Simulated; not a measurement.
# Pb4Fe3O8Cl, PBE: a self-consistent calculation at fixed positions

Program: an electronic-structure code (development build), plane waves with its own PAW datasets. The cell is strained, with displaced atoms. It was generated, and needn't be a real material.

## Input

Lengths are in Å, energies in eV and positions fractional. Keys for the starting density, mixing and convergence are left out.

```yaml
crystal:
  lattice:
    - [3.965756, 0.015337, -0.022618]
    - [0.015337, 3.966117, -0.00458]
    - [-0.088339, -0.017887, 15.523651]
  atoms:
    - { symbol: Pb, position: [0.035977, 0.979317, 0.001591] }
    - { symbol: Pb, position: [0.029526, 0.009274, 0.231583] }
    - { symbol: Pb, position: [0.992547, 0.013379, 0.503782] }
    - { symbol: Pb, position: [0.982596, 0.976892, 0.752149] }
    - { symbol: Fe, position: [0.474783, 0.506414, 0.349101] }
    - { symbol: Fe, position: [0.445275, 0.50698, 0.623391] }
    - { symbol: Fe, position: [0.448004, 0.460011, 0.870329] }
    - { symbol: O, position: [0.521529, 0.041112, 0.32946] }
    - { symbol: O, position: [0.971708, 0.472244, 0.336007] }
    - { symbol: O, position: [0.494092, 0.485804, 0.48006] }
    - { symbol: O, position: [0.458151, 0.979525, 0.61066] }
    - { symbol: O, position: [0.993539, 0.531588, 0.608171] }
    - { symbol: O, position: [0.495599, 0.508787, 0.755316] }
    - { symbol: O, position: [0.501693, 0.983928, 0.930958] }
    - { symbol: O, position: [0.994385, 0.50166, 0.909716] }
    - { symbol: Cl, position: [0.496764, 0.468316, 0.113797] }
kpoints:
  mp_grid: { grid: [5, 5, 2], shift: [0.0, 0.0, 0.0] }
magnetization:
  spin_polarized: false
scf:
  occupations: { method: gaussian, width: 0.0489 }
  lower_state_search: "off"
hamiltonian:
  pseudopotentials: { kind: paw }
  xc: pbe
basis:
  ecutwfc: 420
```

## Result

- Free energy: -66678.9162 eV per cell, -4167.4323 eV per atom (its zero depends on the PAW datasets)
- Energy extrapolated to zero smearing: -66678.8999 eV per cell
- Valence electrons: 159
- k-points at the start of the run: 26
- Spin: not polarised

Electrons near each atom are the smooth valence density's integral over a sphere (radii in Å: Pb 1.40, Fe 1.40, O 0.95, Cl 1.28). The spheres may overlap, only waves up to 11 Å⁻¹ are summed, and the values aren't ionic charges.

| Atom | Electrons |
|---|---|
| Pb 1 | 11.98 |
| Pb 2 | 11.82 |
| Pb 3 | 11.77 |
| Pb 4 | 11.72 |
| Fe 5 | 15.94 |
| Fe 6 | 16.22 |
| Fe 7 | 16.01 |
| O 8 | 5.58 |
| O 9 | 5.56 |
| O 10 | 5.48 |
| O 11 | 5.60 |
| O 12 | 5.62 |
| O 13 | 5.60 |
| O 14 | 5.59 |
| O 15 | 5.58 |
| Cl 16 | 6.18 |

Long-wave Fourier components of the smooth valence density, as its integral over the cell times exp(-iG·r), in electrons:

| h k l | d, Å | Re | Im |
|---|---|---|---|
| 0 0 1 | 15.523 | -13.1 | 13.6 |
| 0 0 2 | 7.761 | -1.58 | 14.6 |
| 0 0 3 | 5.174 | 16.2 | 23.1 |
| 0 1 0 | 3.966 | -15.7 | -1.98 |
| 1 0 0 | 3.966 | -14.8 | -12.6 |
| 0 0 4 | 3.881 | -13.2 | -10.7 |
| 1 0 -1 | 3.853 | 5.56 | 6.49 |
| 0 1 -1 | 3.845 | 14.7 | 8.57 |
| 0 1 1 | 3.841 | 7.55 | -10.3 |
| 1 0 1 | 3.832 | 12.9 | -8.20 |
| 1 0 -2 | 3.548 | 4.93 | 9.42 |
| 0 1 -2 | 3.535 | -0.30 | 12.6 |
| 0 1 2 | 3.529 | 10.1 | -11.5 |
| 1 0 2 | 3.515 | 2.17 | -11.4 |

This state isn't known to be the ground state.
